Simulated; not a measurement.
# Cl6Ti2Hg2, r2SCANh: a self-consistent calculation at fixed positions

Program: an electronic-structure code (development build), plane waves with its own PAW datasets. The cell is a known structure type with other elements put in, at an estimated volume. It was generated, and needn't be a real material.

## Input

Lengths are in Å, energies in eV and positions fractional. Keys for the starting density, mixing and convergence are left out.

```yaml
crystal:
  lattice:
    - [3.340352, 5.785658, 0.0]
    - [-3.340352, 5.785658, 0.0]
    - [-3.340352, 1.928549, 5.632991]
  atoms:
    - { symbol: Cl, position: [0.665, 0.085, 0.75] }
    - { symbol: Cl, position: [0.25, 0.915, 0.75] }
    - { symbol: Cl, position: [0.835, 0.5, 0.75] }
    - { symbol: Cl, position: [0.75, 0.085, 0.25] }
    - { symbol: Cl, position: [0.335, 0.915, 0.25] }
    - { symbol: Cl, position: [0.165, 0.5, 0.25] }
    - { symbol: Ti, position: [0.0, 0.0, 0.0] }
    - { symbol: Ti, position: [0.5, 0.0, 0.5] }
    - { symbol: Hg, position: [0.25, 0.5, 0.75] }
    - { symbol: Hg, position: [0.75, 0.5, 0.25] }
kpoints:
  mp_grid: { grid: [2, 2, 2], shift: [0, 0, 0] }
magnetization:
  spin_polarized: false
scf:
  occupations: { method: fermi_dirac }
hamiltonian:
  pseudopotentials: { kind: paw }
  xc: r2scanh
basis:
  ecutwfc: 500
```

## Result

The hybrid ran on the mesh above. Its free energy and density were then corrected to a 4×4×3 mesh, by adding the change that an r2SCAN run showed between the two meshes.

- Free energy: -39172.4181 eV per cell, -3917.2418 eV per atom (its zero depends on the PAW datasets)
- Valence electrons: 106
- k-points at the start of the run: 4
- Spin: not polarised

Electrons near each atom are the smooth valence density's integral over a sphere (radii in Å: Cl 1.28, Ti 1.40, Hg 1.40). The spheres may overlap, only waves up to 11 Å⁻¹ are summed, and the values aren't ionic charges.

| Atom | Electrons |
|---|---|
| Cl 1 | 6.29 |
| Cl 2 | 6.29 |
| Cl 3 | 6.29 |
| Cl 4 | 6.29 |
| Cl 5 | 6.29 |
| Cl 6 | 6.29 |
| Ti 7 | 10.74 |
| Ti 8 | 10.74 |
| Hg 9 | 18.59 |
| Hg 10 | 18.59 |

Long-wave Fourier components of the smooth valence density, as its integral over the cell times exp(-iG·r), in electrons:

| h k l | d, Å | Re | Im |
|---|---|---|---|
| 1 0 -1 | 4.774 | -6.54 | 0.00 |
| 1 1 1 | 4.774 | -6.54 | 0.00 |
| 0 1 0 | 4.774 | -6.54 | 0.00 |
| 1 0 1 | 3.412 | 37.4 | 0.00 |
| 0 1 2 | 3.412 | 37.4 | 0.00 |
| 1 1 -1 | 3.412 | 37.4 | 0.00 |
| 1 -1 -1 | 3.340 | 32.8 | 0.00 |
| 2 1 0 | 3.340 | 32.8 | 0.00 |
| 1 2 1 | 3.340 | 32.8 | 0.00 |
| 1 -1 0 | 2.873 | -12.3 | 0.00 |
| 1 -1 -2 | 2.873 | 12.3 | 0.00 |
| 2 1 1 | 2.873 | 12.3 | 0.00 |
| 2 1 -1 | 2.873 | -12.3 | 0.00 |
| 1 2 0 | 2.873 | 12.3 | 0.00 |

This state isn't known to be the ground state.
